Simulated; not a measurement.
# Ge4Mg2Y4, a composed functional: a self-consistent calculation at fixed positions

Program: an electronic-structure code (development build), plane waves with its own PAW datasets. The cell is disordered. It was generated, and needn't be a real material.

## Input

Lengths are in Å, energies in eV and positions fractional. Keys for the starting density, mixing and convergence are left out.

```yaml
crystal:
  lattice:
    - [5.647271, 0.383469, 0.627673]
    - [-0.688915, 6.063015, -0.524698]
    - [0.417271, 0.771643, 7.043482]
  atoms:
    - { symbol: Ge, position: [0.634625, 0.629371, 0.866167] }
    - { symbol: Ge, position: [0.727799, 0.770836, 0.17272] }
    - { symbol: Ge, position: [0.980192, 0.925623, 0.713379] }
    - { symbol: Ge, position: [0.178012, 0.282303, 0.695107] }
    - { symbol: Mg, position: [0.309317, 0.915458, 0.229971] }
    - { symbol: Mg, position: [0.905403, 0.13713, 0.275537] }
    - { symbol: "Y", position: [0.514491, 0.94836, 0.598959] }
    - { symbol: "Y", position: [0.127756, 0.537106, 0.018773] }
    - { symbol: "Y", position: [0.916855, 0.560695, 0.487694] }
    - { symbol: "Y", position: [0.450096, 0.37642, 0.322205] }
kpoints:
  mp_grid: { grid: [3, 3, 3], shift: [0.0, 0.5, 0.5] }
magnetization:
  spin_polarized: false
scf:
  occupations: { method: cold, width: 0.2721 }
  lower_state_search: "off"
hamiltonian:
  pseudopotentials: { kind: paw }
  xc: { exchange: { rpw86: 0.2, slater: 0.8 }, correlation: lda }
basis:
  ecutwfc: 420
```

## Result

- Free energy: -35931.8934 eV per cell, -3593.1893 eV per atom (its zero depends on the PAW datasets)
- Energy extrapolated to zero smearing: -35931.8932 eV per cell
- Valence electrons: 120
- k-points at the start of the run: 14
- Spin: not polarised

Electrons near each atom are the smooth valence density's integral over a sphere (radii in Å: Ge 1.40, Mg 1.40, Y 1.40). The spheres may overlap, only waves up to 11 Å⁻¹ are summed, and the values aren't ionic charges.

| Atom | Electrons |
|---|---|
| Ge 1 | 13.02 |
| Ge 2 | 13.16 |
| Ge 3 | 13.02 |
| Ge 4 | 13.11 |
| Mg 5 | 9.10 |
| Mg 6 | 9.14 |
| Y 7 | 8.93 |
| Y 8 | 8.97 |
| Y 9 | 9.02 |
| Y 10 | 9.01 |

Long-wave Fourier components of the smooth valence density, as its integral over the cell times exp(-iG·r), in electrons:

| h k l | d, Å | Re | Im |
|---|---|---|---|
| 0 0 1 | 6.986 | -4.75 | 0.01 |
| 0 1 0 | 6.113 | 0.38 | 14.6 |
| 1 0 0 | 5.598 | 8.63 | 4.87 |
| 1 0 1 | 4.800 | 2.63 | 13.0 |
| 0 1 1 | 4.661 | -8.36 | 13.4 |
| 0 1 -1 | 4.543 | -11.8 | 16.0 |
| 1 -1 0 | 4.253 | 26.0 | 6.74 |
| 1 0 -1 | 4.035 | -10.1 | -4.27 |
| 1 1 0 | 4.014 | -18.9 | -8.14 |
| 1 -1 1 | 3.836 | 5.73 | 20.2 |
| 1 1 1 | 3.718 | 3.39 | -9.54 |
| 0 0 2 | 3.493 | -29.1 | -10.4 |
| 1 -1 -1 | 3.459 | 7.48 | -8.87 |
| 1 1 -1 | 3.283 | 0.30 | 2.37 |

This state isn't known to be the ground state.
